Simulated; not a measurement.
# PBaS4Os, PBEsol with spin-orbit coupling: a self-consistent calculation at fixed positions

Program: an electronic-structure code (development build), plane waves with its own PAW datasets. The cell is a known structure type with other elements put in, at an estimated volume. It was generated, and needn't be a real material.

## Input

Lengths are in Å, energies in eV and positions fractional. Keys for the starting density, mixing and convergence are left out.

```yaml
crystal:
  lattice:
    - [0.0, 6.038229, 0.0]
    - [6.038229, 0.0, 0.0]
    - [3.019114, 3.019114, -4.690203]
  atoms:
    - { symbol: P, position: [0.75, 0.25, 0.5] }
    - { symbol: Ba, position: [0.5, 0.5, 0.0] }
    - { symbol: S, position: [0.412, 0.9223, 0.7304] }
    - { symbol: S, position: [0.0777, 0.1424, 0.2696] }
    - { symbol: S, position: [0.8576, 0.3473, 0.7304] }
    - { symbol: S, position: [0.6527, 0.588, 0.2696] }
    - { symbol: Os, position: [0.0, 0.0, 0.0], spin: 2, spin_axis: [0.47601, 0.47601, -0.73948] }
kpoints:
  mp_grid: { grid: [4, 4, 4], shift: [0.0, 0.0, 0.5] }
magnetization:
  noncollinear: true
  spin_orbit: true
scf:
  occupations: { method: fermi_dirac, width: 0.0338 }
hamiltonian:
  pseudopotentials: { kind: paw_fr }
  xc: pbesol
basis:
  ecutwfc: 420
```

## Result

- Free energy: -21425.3384 eV per cell, -3060.7626 eV per atom (its zero depends on the PAW datasets)
- Energy extrapolated to zero smearing: -21425.3275 eV per cell
- Valence electrons: 55
- k-points at the start of the run: 64
- Spin: spinor wavefunctions
- Total spin moment of the cell: about (0.7, 0.2, 0.0) μB

Electrons near each atom are the smooth valence density's integral over a sphere (radii in Å: P 1.39, Ba 1.40, S 1.32, Os 1.40). The spheres may overlap, only waves up to 11 Å⁻¹ are summed, and the values aren't ionic charges. The spin moments are the program's own, under a smooth weight round each atom that overlaps its neighbours', so an atom can show some of a neighbour's spin and they needn't add up to the total.

| Atom | Electrons | Spin moment (x, y, z), μB |
|---|---|---|
| P 1 | 5.07 | 0.01, 0.00, 0.00 |
| Ba 2 | 7.79 | 0.01, 0.00, 0.00 |
| S 3 | 5.50 | 0.02, 0.01, 0.00 |
| S 4 | 5.50 | 0.02, 0.01, 0.00 |
| S 5 | 5.50 | 0.02, 0.01, 0.00 |
| S 6 | 5.50 | 0.02, 0.01, 0.00 |
| Os 7 | 14.56 | 0.38, 0.11, 0.01 |

Long-wave Fourier components of the smooth valence density, as its integral over the cell times exp(-iG·r), in electrons:

| h k l | d, Å | Re | Im |
|---|---|---|---|
| 0 1 0 | 5.077 | 6.66 | -6.04 |
| 1 0 0 | 5.077 | 6.66 | 6.04 |
| 0 1 1 | 5.077 | 6.66 | 6.04 |
| 1 0 1 | 5.077 | 6.66 | -6.04 |
| 0 0 1 | 4.690 | 13.4 | 0.00 |
| 1 -1 0 | 4.270 | 14.1 | 0.00 |
| 1 1 1 | 4.270 | 14.1 | 0.00 |
| 1 1 0 | 3.157 | 15.1 | -10.7 |
| 1 -1 1 | 3.157 | 15.1 | -10.7 |
| 1 -1 -1 | 3.157 | 15.1 | 10.7 |
| 1 1 2 | 3.157 | 15.1 | 10.7 |
| 0 2 1 | 3.019 | 4.66 | 0.00 |
| 2 0 1 | 3.019 | 4.66 | 0.00 |
| 0 1 -1 | 2.777 | 5.06 | 0.19 |

This state isn't known to be the ground state.
